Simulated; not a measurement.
# RuCd4, PBE: a self-consistent calculation at fixed positions

Program: an electronic-structure code (development build), plane waves with its own PAW datasets. The cell is a known structure type with other elements put in, then strained and with its atoms displaced. It was generated, and needn't be a real material.

## Input

Lengths are in Å, energies in eV and positions fractional. Keys for the starting density, mixing and convergence are left out.

```yaml
crystal:
  lattice:
    - [-2.971224, 2.971865, 2.968352]
    - [2.976989, -2.979276, 2.981529]
    - [2.967749, 2.975802, -2.975764]
  atoms:
    - { symbol: Ru, position: [0.991942, 0.021119, 0.992817] }
    - { symbol: Cd, position: [0.494231, 0.514855, 0.474655] }
    - { symbol: Cd, position: [0.45574, 0.994585, 0.991955] }
    - { symbol: Cd, position: [0.955787, 0.96427, 0.488978] }
    - { symbol: Cd, position: [0.94491, 0.508415, 0.971295] }
kpoints:
  mp_grid: { grid: [4, 4, 4], shift: [0.5, 0.5, 0.0] }
magnetization:
  spin_polarized: false
scf:
  occupations: { method: fermi_dirac }
  lower_state_search: "off"
hamiltonian:
  pseudopotentials: { kind: paw }
  xc: pbe
basis:
  ecutwfc: 420
```

## Result

- Free energy: -38894.3118 eV per cell, -7778.8624 eV per atom (its zero depends on the PAW datasets)
- Energy extrapolated to zero smearing: -38894.2809 eV per cell
- Valence electrons: 96
- k-points at the start of the run: 32
- Spin: not polarised

Electrons near each atom are the smooth valence density's integral over a sphere (radii in Å: Ru 1.40, Cd 1.40). The spheres may overlap, only waves up to 11 Å⁻¹ are summed, and the values aren't ionic charges.

| Atom | Electrons |
|---|---|
| Ru 1 | 15.54 |
| Cd 2 | 18.98 |
| Cd 3 | 18.97 |
| Cd 4 | 18.99 |
| Cd 5 | 18.94 |

Long-wave Fourier components of the smooth valence density, as its integral over the cell times exp(-iG·r), in electrons:

| h k l | d, Å | Re | Im |
|---|---|---|---|
| 0 1 -1 | 4.212 | 12.3 | -5.24 |
| 0 1 0 | 4.209 | 11.9 | 4.85 |
| 1 -1 0 | 4.207 | 13.8 | -4.95 |
| 0 0 1 | 4.202 | 12.3 | 0.61 |
| 1 0 -1 | 4.201 | 12.8 | -6.21 |
| 1 0 0 | 4.201 | 11.4 | 5.49 |
| 1 1 -1 | 2.975 | -41.8 | -8.92 |
| 1 -1 1 | 2.974 | -40.7 | -14.5 |
| 1 -1 -1 | 2.972 | -43.3 | -3.57 |
| 0 2 -1 | 2.433 | 8.30 | -5.74 |
| 1 -2 1 | 2.432 | 4.58 | 11.9 |
| 1 -2 0 | 2.431 | 6.48 | 0.46 |
| 1 1 -2 | 2.429 | 6.21 | -3.11 |
| 0 1 -2 | 2.428 | 9.25 | 7.65 |

This state isn't known to be the ground state.
